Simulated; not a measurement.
# C6BI7, PBE: a self-consistent calculation at fixed positions

Program: an electronic-structure code (development build), plane waves with its own PAW datasets. The system is an isolated atom, molecule or cluster in a periodic box.

## Input

Lengths are in Å, energies in eV and positions fractional. Keys for the starting density, mixing and convergence are left out.

```yaml
crystal:
  lattice:
    - [15.144047, 0.0, 0.0]
    - [0.0, 16.105106, 0.0]
    - [0.0, 0.0, 15.037238]
  atoms:
    - { symbol: C, position: [0.460986953, 0.485328589, 0.449414736] }
    - { symbol: C, position: [0.502707152, 0.416343743, 0.488964986] }
    - { symbol: C, position: [0.566612735, 0.428836283, 0.555301531] }
    - { symbol: C, position: [0.590210572, 0.508374578, 0.583054087] }
    - { symbol: C, position: [0.546756848, 0.576618204, 0.545071122] }
    - { symbol: C, position: [0.484045606, 0.566315097, 0.477829403] }
    - { symbol: B, position: [0.435250602, 0.645319173, 0.434226597] }
    - { symbol: I, position: [0.362599451, 0.472731985, 0.347405721] }
    - { symbol: I, position: [0.468862994, 0.29409484, 0.444904172] }
    - { symbol: I, position: [0.630538759, 0.321632118, 0.614359368] }
    - { symbol: I, position: [0.687241556, 0.526002517, 0.685020042] }
    - { symbol: I, position: [0.579860138, 0.70215857, 0.587140397] }
    - { symbol: I, position: [0.312758444, 0.695344169, 0.492657015] }
    - { symbol: I, position: [0.494985737, 0.70590516, 0.314979958] }
kpoints:
  mp_grid: { grid: [1, 1, 1], shift: [0.0, 0.0, 0.0] }
magnetization:
  spin_polarized: false
scf:
  occupations: { method: fixed }
  lower_state_search: "off"
hamiltonian:
  pseudopotentials: { kind: paw }
  xc: pbe
basis:
  ecutwfc: 420
```

## Result

- Free energy: -54246.9911 eV per cell, -3874.7851 eV per atom (its zero depends on the PAW datasets)
- Valence electrons: 146
- k-points at the start of the run: 1
- Spin: not polarised

Electrons near each atom are the smooth valence density's integral over a sphere (radii in Å: C 1.06, B 1.15, I 1.40). The spheres may overlap, only waves up to 11 Å⁻¹ are summed, and the values aren't ionic charges.

| Atom | Electrons |
|---|---|
| C 1 | 4.39 |
| C 2 | 4.42 |
| C 3 | 4.42 |
| C 4 | 4.45 |
| C 5 | 4.41 |
| C 6 | 4.60 |
| B 7 | 2.81 |
| I 8 | 15.09 |
| I 9 | 15.11 |
| I 10 | 15.09 |
| I 11 | 15.10 |
| I 12 | 15.08 |
| I 13 | 15.10 |
| I 14 | 15.09 |

Long-wave Fourier components of the smooth valence density, as its integral over the cell times exp(-iG·r), in electrons:

| h k l | d, Å | Re | Im |
|---|---|---|---|
| 0 1 0 | 16.105 | -83.2 | 18.4 |
| 1 0 0 | 15.144 | -107 | 6.12 |
| 0 0 1 | 15.037 | -106 | 0.72 |
| 1 1 0 | 11.033 | 69.5 | -17.3 |
| 1 -1 0 | 11.033 | 46.8 | 4.07 |
| 0 1 1 | 10.991 | 65.6 | -14.5 |
| 0 1 -1 | 10.991 | 50.6 | -5.73 |
| 1 0 1 | 10.671 | 39.0 | 9.52 |
| 1 0 -1 | 10.671 | 120 | -6.35 |
| 1 1 1 | 8.895 | -31.3 | 3.81 |
| 1 1 -1 | 8.895 | -77.9 | 3.50 |
| 1 -1 1 | 8.895 | 6.00 | -5.65 |
| 1 -1 -1 | 8.895 | -68.8 | 2.64 |
| 0 2 0 | 8.053 | -16.5 | -8.19 |

This state isn't known to be the ground state.
